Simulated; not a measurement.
# Ca, r2SCAN: a self-consistent calculation at fixed positions

Program: an electronic-structure code (development build), plane waves with its own PAW datasets. The system is an isolated atom, molecule or cluster in a periodic box.

## Input

Lengths are in Å, energies in eV and positions fractional. Keys for the starting density, mixing and convergence are left out.

```yaml
crystal:
  lattice:
    - [8.774611, 0.0, 0.0]
    - [0.0, 11.678932, 0.0]
    - [0.0, 0.0, 10.34736]
  atoms:
    - { symbol: Ca, position: [0.315597, 0.700912, 0.826642] }
kpoints:
  mp_grid: { grid: [1, 1, 1], shift: [0.0, 0.0, 0.0] }
magnetization:
  spin_polarized: false
scf:
  occupations: { method: fermi_dirac, width: 0.1055 }
  lower_state_search: "off"
hamiltonian:
  pseudopotentials: { kind: paw }
  xc: r2scan
basis:
  ecutwfc: 500
```

## Result

- Free energy: -1819.6487 eV per cell, -1819.6487 eV per atom (its zero depends on the PAW datasets)
- Energy extrapolated to zero smearing: -1819.6485 eV per cell
- Valence electrons: 10
- k-points at the start of the run: 1
- Spin: not polarised

Electrons near each atom are the smooth valence density's integral over a sphere (radii in Å: Ca 1.40). The spheres may overlap, only waves up to 11 Å⁻¹ are summed, and the values aren't ionic charges.

| Atom | Electrons |
|---|---|
| Ca 1 | 8.17 |

Long-wave Fourier components of the smooth valence density, as its integral over the cell times exp(-iG·r), in electrons:

| h k l | d, Å | Re | Im |
|---|---|---|---|
| 0 1 0 | 11.679 | -2.84 | 8.91 |
| 0 0 1 | 10.347 | 4.26 | 8.14 |
| 1 0 0 | 8.775 | -3.56 | -8.14 |
| 0 1 1 | 7.745 | -8.54 | 1.49 |
| 0 1 -1 | 7.745 | 6.10 | 6.16 |
| 1 1 0 | 7.015 | 8.37 | -0.87 |
| 1 -1 0 | 7.015 | -6.33 | 5.56 |
| 1 0 1 | 6.692 | 5.20 | -6.47 |
| 1 0 -1 | 6.692 | -8.28 | -0.58 |
| 0 2 0 | 5.840 | -6.49 | -4.61 |
| 1 1 1 | 5.807 | 4.37 | 6.60 |
| 1 1 -1 | 5.807 | 2.92 | -7.36 |
| 1 -1 1 | 5.807 | -7.38 | -2.85 |
| 1 -1 -1 | 5.807 | 1.87 | 7.69 |

This state isn't known to be the ground state.
